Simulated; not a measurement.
# Al2Te5, PBE: a self-consistent calculation at fixed positions

Program: an electronic-structure code (development build), plane waves with its own PAW datasets. The cell is disordered. It was generated, and needn't be a real material.

## Input

Lengths are in Å, energies in eV and positions fractional. Keys for the starting density, mixing and convergence are left out.

```yaml
crystal:
  lattice:
    - [4.884184, 0.531039, -0.647936]
    - [-0.347776, 7.300465, 0.651497]
    - [-0.208971, -0.609585, 6.896123]
  atoms:
    - { symbol: Al, position: [0.170348, 0.971704, 0.967854] }
    - { symbol: Te, position: [0.241522, 0.380765, 0.64849] }
    - { symbol: Te, position: [0.689645, 0.598905, 0.367801] }
    - { symbol: Te, position: [0.668334, 0.693629, 0.875811] }
    - { symbol: Te, position: [0.641533, 0.14167, 0.299289] }
    - { symbol: Te, position: [0.205647, 0.888911, 0.507466] }
    - { symbol: Al, position: [0.084125, 0.375463, 0.105921] }
kpoints:
  mp_grid: { grid: [4, 3, 3], shift: [0.0, 0.0, 0.0] }
magnetization:
  spin_polarized: false
scf:
  occupations: { method: fermi_dirac }
  lower_state_search: "off"
hamiltonian:
  pseudopotentials: { kind: paw }
  xc: pbe
basis:
  ecutwfc: 420
```

## Result

- Free energy: -35971.8596 eV per cell, -5138.8371 eV per atom (its zero depends on the PAW datasets)
- Energy extrapolated to zero smearing: -35971.7452 eV per cell
- Valence electrons: 86
- k-points at the start of the run: 19
- Spin: not polarised

Electrons near each atom are the smooth valence density's integral over a sphere (radii in Å: Al 1.40, Te 1.40). The spheres may overlap, only waves up to 11 Å⁻¹ are summed, and the values aren't ionic charges.

| Atom | Electrons |
|---|---|
| Al 1 | 1.54 |
| Te 2 | 13.86 |
| Te 3 | 13.83 |
| Te 4 | 13.89 |
| Te 5 | 13.89 |
| Te 6 | 13.86 |
| Al 7 | 1.55 |

Long-wave Fourier components of the smooth valence density, as its integral over the cell times exp(-iG·r), in electrons:

| h k l | d, Å | Re | Im |
|---|---|---|---|
| 0 1 0 | 7.329 | -6.52 | 8.91 |
| 0 0 1 | 6.826 | -22.6 | -2.77 |
| 0 1 1 | 5.021 | -8.74 | -6.32 |
| 0 1 -1 | 4.969 | 4.36 | 12.2 |
| 1 0 0 | 4.878 | -12.8 | 5.78 |
| 1 0 -1 | 4.332 | -20.9 | 7.74 |
| 1 1 0 | 4.157 | -7.11 | -8.36 |
| 1 -1 0 | 3.971 | 12.2 | -6.05 |
| 1 1 -1 | 3.791 | -11.1 | 9.24 |
| 1 0 1 | 3.684 | 16.6 | 19.3 |
| 1 -1 -1 | 3.670 | 16.3 | -6.73 |
| 0 2 0 | 3.664 | -3.60 | -5.34 |
| 0 0 2 | 3.413 | -1.20 | 15.3 |
| 1 1 1 | 3.350 | -5.67 | -11.0 |

This state isn't known to be the ground state.
